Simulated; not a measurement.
# FeSn2, RPBE +U: a self-consistent calculation at fixed positions

Program: an electronic-structure code (development build), plane waves with its own PAW datasets. The cell is a known structure type with other elements put in, then strained and with its atoms displaced. It was generated, and needn't be a real material.

## Input

Lengths are in Å, energies in eV and positions fractional. Keys for the starting density, mixing and convergence are left out.

```yaml
crystal:
  lattice:
    - [3.091119, 0.015011, 0.002359]
    - [0.015011, 3.105882, 0.007455]
    - [0.004503, 0.014232, 5.889392]
  atoms:
    - { symbol: Fe, position: [0.502502, 0.526211, 0.010036] }
    - { symbol: Sn, position: [0.968763, 0.002547, 0.305612] }
    - { symbol: Sn, position: [0.951657, 0.017366, 0.733229] }
kpoints:
  mp_grid: { grid: [6, 6, 3], shift: [0.0, 0.0, 0.0] }
magnetization:
  spin_polarized: true
  magnetic_field: 56.82
scf:
  occupations: { method: fermi_dirac }
hamiltonian:
  pseudopotentials: { kind: paw }
  xc: rpbe
  hubbard:
    projectors: all-electron-ortho-atomic
    sites: [{ species: Fe, l: d, u_eff: 6.25 }]
basis:
  ecutwfc: 420
```

## Result

- Free energy: -16546.6718 eV per cell, -5515.5573 eV per atom (its zero depends on the PAW datasets)
- Energy extrapolated to zero smearing: -16546.6566 eV per cell
- Valence electrons: 44
- k-points at the start of the run: 56
- Spin: collinear
- Total spin moment of the cell: about 2.6 μB

Electrons near each atom are the smooth valence density's integral over a sphere (radii in Å: Fe 1.40, Sn 1.40). The spheres may overlap, only waves up to 11 Å⁻¹ are summed, and the values aren't ionic charges. The spin moments are the program's own, from other spheres that don't overlap.

| Atom | Electrons | Spin moment, μB |
|---|---|---|
| Fe 1 | 15.60 | 2.71 |
| Sn 2 | 12.48 | -0.04 |
| Sn 3 | 12.53 | -0.04 |

Eigenvalues of the Hubbard occupation matrices (spin up; spin down):

- Fe 1 3d: 0.94 0.96 0.96 0.97 0.99; 0.06 0.08 0.08 0.88 0.93

Long-wave Fourier components of the smooth valence density, as the integral over the cell of the density times exp(-iG·r), in electrons:

| h k l | d, Å | Re | Im |
|---|---|---|---|
| 0 0 1 | 5.889 | 9.17 | -0.26 |
| 0 1 0 | 3.106 | 5.21 | 0.87 |
| 1 0 0 | 3.091 | 4.53 | 4.33 |
| 0 0 2 | 2.945 | -2.73 | 2.07 |
| 0 1 1 | 2.753 | -13.3 | 2.96 |
| 0 1 -1 | 2.742 | -14.9 | 0.87 |
| 1 0 1 | 2.739 | -15.0 | 0.34 |
| 1 0 -1 | 2.735 | -13.3 | -1.44 |
| 1 1 0 | 2.201 | 20.7 | 0.52 |
| 1 -1 0 | 2.180 | 20.1 | 4.93 |
| 0 1 2 | 2.142 | -18.5 | 5.71 |
| 1 0 2 | 2.134 | -18.7 | 1.20 |
| 0 1 -2 | 2.132 | -18.6 | -1.43 |
| 1 0 -2 | 2.131 | -18.0 | -5.89 |

This state isn't known to be the ground state.
